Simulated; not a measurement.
# Tl6I2P2, a composed functional: a self-consistent calculation at fixed positions

Program: an electronic-structure code (development build), plane waves with its own PAW datasets. The cell is a known structure type with other elements put in, at an estimated volume. It was generated, and needn't be a real material.

## Input

Lengths are in Å, energies in eV and positions fractional. Keys for the starting density, mixing and convergence are left out.

```yaml
crystal:
  lattice:
    - [3.703716, 6.415024, 0.0]
    - [-3.703716, 6.415024, 0.0]
    - [0.0, 0.0, 6.591923]
  atoms:
    - { symbol: Tl, position: [0.16078, 0.16078, 0.25] }
    - { symbol: Tl, position: [0.83922, 0.32156, 0.75] }
    - { symbol: Tl, position: [0.67844, 0.16078, 0.25] }
    - { symbol: Tl, position: [0.83922, 0.83922, 0.75] }
    - { symbol: Tl, position: [0.16078, 0.67844, 0.25] }
    - { symbol: Tl, position: [0.32156, 0.83922, 0.75] }
    - { symbol: I, position: [0.66667, 0.66666, 0.25] }
    - { symbol: I, position: [0.33333, 0.33334, 0.75] }
    - { symbol: P, position: [0.0, 0.0, 0.0] }
    - { symbol: P, position: [0.0, 0.0, 0.5] }
kpoints:
  mp_grid: { grid: [2, 2, 2], shift: [0, 0, 0] }
magnetization:
  spin_polarized: false
scf:
  occupations: { method: fermi_dirac }
hamiltonian:
  pseudopotentials: { kind: paw }
  xc:
    exchange: pbe
    correlation: pbe
    exx: { coeff: 0.397, omega: 0.107 }
basis:
  ecutwfc: 420
```

## Result

The hybrid ran on the mesh above. Its free energy and density were then corrected to a 3×3×3 mesh, by adding the change that a PBE run showed between the two meshes.

- Free energy: -85251.3884 eV per cell, -8525.1388 eV per atom (its zero depends on the PAW datasets)
- Valence electrons: 122
- k-points at the start of the run: 4
- Spin: not polarised

Electrons near each atom are the smooth valence density's integral over a sphere (radii in Å: Tl 1.40, I 1.40, P 1.39). The spheres may overlap, only waves up to 11 Å⁻¹ are summed, and the values aren't ionic charges.

| Atom | Electrons |
|---|---|
| Tl 1 | 11.28 |
| Tl 2 | 11.28 |
| Tl 3 | 11.28 |
| Tl 4 | 11.28 |
| Tl 5 | 11.28 |
| Tl 6 | 11.28 |
| I 7 | 15.07 |
| I 8 | 15.07 |
| P 9 | 4.66 |
| P 10 | 4.66 |

Long-wave Fourier components of the smooth valence density, as its integral over the cell times exp(-iG·r), in electrons:

| h k l | d, Å | Re | Im |
|---|---|---|---|
| 1 1 0 | 6.415 | 6.83 | 0.00 |
| 0 1 0 | 6.415 | 6.83 | 0.00 |
| 1 0 0 | 6.415 | 6.83 | 0.00 |
| 0 1 1 | 4.597 | 7.77 | 0.00 |
| 0 1 -1 | 4.597 | -7.77 | 0.00 |
| 1 0 1 | 4.597 | 7.77 | 0.00 |
| 1 0 -1 | 4.597 | -7.77 | 0.00 |
| 1 1 1 | 4.597 | -7.77 | 0.00 |
| 1 1 -1 | 4.597 | 7.77 | 0.00 |
| 1 2 0 | 3.704 | 12.7 | 0.00 |
| 1 -1 0 | 3.704 | 12.7 | 0.00 |
| 2 1 0 | 3.704 | 12.7 | 0.00 |
| 0 0 2 | 3.296 | -63.0 | 0.00 |
| 2 2 0 | 3.208 | -28.7 | 0.00 |

This state isn't known to be the ground state.
